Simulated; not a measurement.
# K2I6Pt, a composed functional: a self-consistent calculation at fixed positions

Program: an electronic-structure code (development build), plane waves with its own PAW datasets. The cell is a known structure type with other elements put in, then strained and with its atoms displaced. It was generated, and needn't be a real material.

## Input

Lengths are in Å, energies in eV and positions fractional. Keys for the starting density, mixing and convergence are left out.

```yaml
crystal:
  lattice:
    - [0.01346, 5.463152, 5.324322]
    - [5.537408, 0.024202, 5.31358]
    - [5.633167, 5.548169, -0.071557]
  atoms:
    - { symbol: K, position: [0.224039, 0.26755, 0.24964] }
    - { symbol: K, position: [0.736985, 0.746513, 0.765195] }
    - { symbol: I, position: [0.235304, 0.227566, 0.781395] }
    - { symbol: I, position: [0.806171, 0.723442, 0.225459] }
    - { symbol: I, position: [0.762145, 0.219311, 0.260832] }
    - { symbol: I, position: [0.211405, 0.752375, 0.783125] }
    - { symbol: I, position: [0.232783, 0.763528, 0.272918] }
    - { symbol: I, position: [0.743185, 0.232278, 0.759531] }
    - { symbol: Pt, position: [0.990692, 0.000244, 0.967837] }
kpoints:
  mp_grid: { grid: [3, 3, 3], shift: [0.0, 0.5, 0.5] }
magnetization:
  spin_polarized: false
scf:
  occupations: { method: fermi_dirac }
  lower_state_search: "off"
hamiltonian:
  pseudopotentials: { kind: paw }
  xc: { exchange: { rpw86: 0.63, b88: 0.37 }, correlation: pbesol }
basis:
  ecutwfc: 420
```

## Result

- Free energy: -61101.8650 eV per cell, -6789.0961 eV per atom (its zero depends on the PAW datasets)
- Energy extrapolated to zero smearing: -61101.8333 eV per cell
- Valence electrons: 138
- k-points at the start of the run: 14
- Spin: not polarised

Electrons near each atom are the smooth valence density's integral over a sphere (radii in Å: K 1.40, I 1.40, Pt 1.40). The spheres may overlap, only waves up to 11 Å⁻¹ are summed, and the values aren't ionic charges.

| Atom | Electrons |
|---|---|
| K 1 | 7.80 |
| K 2 | 7.79 |
| I 3 | 15.16 |
| I 4 | 15.19 |
| I 5 | 15.08 |
| I 6 | 15.23 |
| I 7 | 15.05 |
| I 8 | 15.16 |
| Pt 9 | 17.26 |

Long-wave Fourier components of the smooth valence density, as its integral over the cell times exp(-iG·r), in electrons:

| h k l | d, Å | Re | Im |
|---|---|---|---|
| 0 0 1 | 6.417 | 22.3 | 2.74 |
| 1 1 1 | 6.304 | 13.2 | 3.95 |
| 1 0 0 | 6.287 | 28.6 | 0.59 |
| 0 1 0 | 6.271 | 20.4 | 0.27 |
| 0 1 1 | 5.577 | 28.5 | 6.96 |
| 1 0 1 | 5.492 | 28.4 | -2.25 |
| 1 1 0 | 5.354 | 29.0 | 6.42 |
| 1 1 2 | 3.952 | -0.44 | 10.7 |
| 1 0 -1 | 3.892 | 3.11 | 1.66 |
| 1 -1 0 | 3.876 | -0.20 | -5.17 |
| 0 1 -1 | 3.855 | 0.48 | -4.21 |
| 1 2 1 | 3.834 | 0.23 | -3.59 |
| 2 1 1 | 3.813 | 0.42 | 10.2 |
| 0 1 2 | 3.382 | 9.28 | 7.39 |

This state isn't known to be the ground state.
